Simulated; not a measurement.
# K5F5, PBE: a self-consistent calculation at fixed positions

Program: an electronic-structure code (development build), plane waves with its own PAW datasets. The cell is a slab in vacuum. It was generated, and needn't be a real material.

## Input

Lengths are in Å, energies in eV and positions fractional. Keys for the starting density, mixing and convergence are left out.

```yaml
crystal:
  lattice:
    - [3.756776, 0.0, 0.0]
    - [-1.97766, 3.191815, 0.0]
    - [0.0, 0.0, 27.326554]
  atoms:
    - { symbol: K, position: [0.263268, 0.78279, 0.083423] }
    - { symbol: K, position: [0.611456, 0.483124, 0.203025] }
    - { symbol: K, position: [0.990162, 0.231484, 0.321039] }
    - { symbol: K, position: [0.332755, 0.941347, 0.434121] }
    - { symbol: K, position: [0.68476, 0.627832, 0.551347] }
    - { symbol: F, position: [0.616973, 0.456835, 0.027202] }
    - { symbol: F, position: [0.965355, 0.146683, 0.146026] }
    - { symbol: F, position: [0.300689, 0.872547, 0.264988] }
    - { symbol: F, position: [0.646164, 0.58383, 0.377752] }
    - { symbol: F, position: [0.967632, 0.265051, 0.494179] }
kpoints:
  mp_grid: { grid: [6, 6, 1], shift: [0.5, 0.0, 0.0] }
magnetization:
  spin_polarized: false
scf:
  occupations: { method: fermi_dirac }
  lower_state_search: "off"
hamiltonian:
  pseudopotentials: { kind: paw }
  xc: pbe
basis:
  ecutwfc: 420
```

## Result

- Free energy: -11740.7075 eV per cell, -1174.0708 eV per atom (its zero depends on the PAW datasets)
- Energy extrapolated to zero smearing: -11740.6311 eV per cell
- Valence electrons: 80
- k-points at the start of the run: 18
- Spin: not polarised

Electrons near each atom are the smooth valence density's integral over a sphere (radii in Å: K 1.40, F 0.96). The spheres may overlap, only waves up to 11 Å⁻¹ are summed, and the values aren't ionic charges.

| Atom | Electrons |
|---|---|
| K 1 | 7.86 |
| K 2 | 7.87 |
| K 3 | 7.89 |
| K 4 | 7.88 |
| K 5 | 7.86 |
| F 6 | 6.53 |
| F 7 | 6.68 |
| F 8 | 6.69 |
| F 9 | 6.69 |
| F 10 | 6.69 |

Long-wave Fourier components of the smooth valence density, as its integral over the cell times exp(-iG·r), in electrons:

| h k l | d, Å | Re | Im |
|---|---|---|---|
| 0 0 1 | 27.327 | -11.5 | -40.6 |
| 0 0 2 | 13.663 | 9.55 | -4.57 |
| 0 0 3 | 9.109 | -6.34 | -7.39 |
| 0 0 4 | 6.832 | 4.62 | -8.60 |
| 0 0 5 | 5.465 | -1.99 | -0.15 |
| 0 0 6 | 4.554 | 1.16 | -8.09 |
| 0 0 7 | 3.904 | 1.64 | -0.99 |
| 0 0 8 | 3.416 | -2.19 | -6.80 |
| 1 -1 0 | 3.281 | 3.44 | -3.23 |
| 1 -1 1 | 3.258 | -2.29 | -3.18 |
| 1 -1 -1 | 3.258 | -1.35 | -5.62 |
| 1 0 0 | 3.193 | -2.20 | 4.00 |
| 0 1 0 | 3.192 | -5.79 | 0.30 |
| 1 -1 2 | 3.191 | 1.29 | -4.60 |

This state isn't known to be the ground state.
